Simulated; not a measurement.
# Pt4Lu, r2SCAN: a self-consistent calculation at fixed positions

Program: an electronic-structure code (development build), plane waves with its own PAW datasets. The cell is a known structure type with other elements put in, at an estimated volume. It was generated, and needn't be a real material.

## Input

Lengths are in Å, energies in eV and positions fractional. Keys for the starting density, mixing and convergence are left out.

```yaml
crystal:
  lattice:
    - [0.0, 0.0, 3.925808]
    - [3.148502, -3.148502, 1.962904]
    - [3.148502, 3.148502, -1.962904]
  atoms:
    - { symbol: Pt, position: [0.4, 0.8, 0.6] }
    - { symbol: Pt, position: [0.2, 0.4, 0.8] }
    - { symbol: Pt, position: [0.6, 0.2, 0.4] }
    - { symbol: Pt, position: [0.8, 0.6, 0.2] }
    - { symbol: Lu, position: [0.0, 0.0, 0.0] }
kpoints:
  mp_grid: { grid: [5, 4, 4], shift: [0.0, 0.5, 0.5] }
magnetization:
  spin_polarized: false
scf:
  occupations: { method: fermi_dirac }
  lower_state_search: "off"
hamiltonian:
  pseudopotentials: { kind: paw }
  xc: r2scan
basis:
  ecutwfc: 500
```

## Result

- Free energy: -64894.3450 eV per cell, -12978.8690 eV per atom (its zero depends on the PAW datasets)
- Energy extrapolated to zero smearing: -64894.2893 eV per cell
- Valence electrons: 97
- k-points at the start of the run: 40
- Spin: not polarised

Electrons near each atom are the smooth valence density's integral over a sphere (radii in Å: Pt 1.40, Lu 1.40). The spheres may overlap, only waves up to 11 Å⁻¹ are summed, and the values aren't ionic charges.

| Atom | Electrons |
|---|---|
| Pt 1 | 17.19 |
| Pt 2 | 17.19 |
| Pt 3 | 17.19 |
| Pt 4 | 17.19 |
| Lu 5 | 23.33 |

Long-wave Fourier components of the smooth valence density, as its integral over the cell times exp(-iG·r), in electrons:

| h k l | d, Å | Re | Im |
|---|---|---|---|
| 0 0 1 | 4.453 | 6.49 | 0.00 |
| 0 1 0 | 4.453 | 6.50 | 0.00 |
| 1 0 0 | 3.331 | 6.35 | 0.00 |
| 1 0 -1 | 3.331 | 6.35 | 0.00 |
| 1 1 0 | 3.331 | 6.35 | 0.00 |
| 1 1 -1 | 3.331 | 6.35 | 0.00 |
| 0 1 1 | 3.148 | 6.28 | 0.00 |
| 0 1 -1 | 3.148 | 6.28 | 0.00 |
| 1 0 1 | 2.288 | 45.9 | 0.00 |
| 1 0 -2 | 2.288 | 6.26 | 0.00 |
| 1 1 1 | 2.288 | 6.26 | 0.00 |
| 1 1 -2 | 2.288 | 45.9 | 0.00 |
| 1 2 0 | 2.288 | 45.9 | 0.00 |
| 1 2 -1 | 2.288 | 6.26 | 0.00 |

This state isn't known to be the ground state.
